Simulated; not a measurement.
# Al2W2O8, PBE: a self-consistent calculation at fixed positions

Program: an electronic-structure code (development build), plane waves with its own PAW datasets. The cell matches entry 1544388 of the Crystallography Open Database, at 1.047 times its volume per atom.

## Input

Lengths are in Å, energies in eV and positions fractional. Keys for the starting density, mixing and convergence are left out.

```yaml
crystal:
  lattice:
    - [4.604243, 2.896373, 0.0]
    - [4.604243, -2.896373, 0.0]
    - [0.184241, 0.0, -4.607157]
  atoms:
    - { symbol: Al, position: [0.259, 0.259, 0.5142] }
    - { symbol: Al, position: [0.741, 0.741, 0.4858] }
    - { symbol: W, position: [0.7716, 0.2284, 0.0] }
    - { symbol: W, position: [0.2284, 0.7716, 0.0] }
    - { symbol: O, position: [0.3953, 0.9055, 0.6988] }
    - { symbol: O, position: [0.0945, 0.6047, 0.3012] }
    - { symbol: O, position: [0.6047, 0.0945, 0.3012] }
    - { symbol: O, position: [0.9055, 0.3953, 0.6988] }
    - { symbol: O, position: [0.1141, 0.1141, 0.2209] }
    - { symbol: O, position: [0.8859, 0.8859, 0.7791] }
    - { symbol: O, position: [0.4023, 0.4023, 0.8025] }
    - { symbol: O, position: [0.5977, 0.5977, 0.1975] }
kpoints:
  mp_grid: { grid: [4, 4, 4], shift: [0.5, 0.5, 0.0] }
magnetization:
  spin_polarized: false
scf:
  occupations: { method: fermi_dirac }
  lower_state_search: "off"
hamiltonian:
  pseudopotentials: { kind: paw }
  xc: pbe
basis:
  ecutwfc: 420
```

## Result

- Free energy: -26393.8424 eV per cell, -2199.4869 eV per atom (its zero depends on the PAW datasets)
- Energy extrapolated to zero smearing: -26393.8406 eV per cell
- Valence electrons: 82
- k-points at the start of the run: 22
- Spin: not polarised

Electrons near each atom are the smooth valence density's integral over a sphere (radii in Å: Al 1.40, W 1.40, O 0.95). The spheres may overlap, only waves up to 11 Å⁻¹ are summed, and the values aren't ionic charges.

| Atom | Electrons |
|---|---|
| Al 1 | 3.52 |
| Al 2 | 3.52 |
| W 3 | 13.16 |
| W 4 | 13.16 |
| O 5 | 5.84 |
| O 6 | 5.84 |
| O 7 | 5.84 |
| O 8 | 5.84 |
| O 9 | 5.80 |
| O 10 | 5.80 |
| O 11 | 5.80 |
| O 12 | 5.80 |

Long-wave Fourier components of the smooth valence density, as its integral over the cell times exp(-iG·r), in electrons:

| h k l | d, Å | Re | Im |
|---|---|---|---|
| 0 1 0 | 4.902 | 2.40 | 0.00 |
| 1 0 0 | 4.902 | 2.40 | 0.00 |
| 0 0 1 | 4.607 | 16.2 | 0.00 |
| 1 1 0 | 4.601 | 15.9 | 0.00 |
| 0 1 1 | 3.393 | 0.64 | 0.00 |
| 1 0 1 | 3.393 | 0.64 | 0.00 |
| 1 1 1 | 3.322 | 19.6 | 0.00 |
| 0 1 -1 | 3.322 | 1.30 | 0.00 |
| 1 0 -1 | 3.322 | 1.30 | 0.00 |
| 1 1 -1 | 3.192 | 20.0 | 0.00 |
| 1 -1 0 | 2.896 | -12.5 | 0.00 |
| 1 2 0 | 2.711 | -0.95 | 0.00 |
| 2 1 0 | 2.711 | -0.95 | 0.00 |
| 1 -1 1 | 2.452 | -2.08 | 0.00 |

This state isn't known to be the ground state.
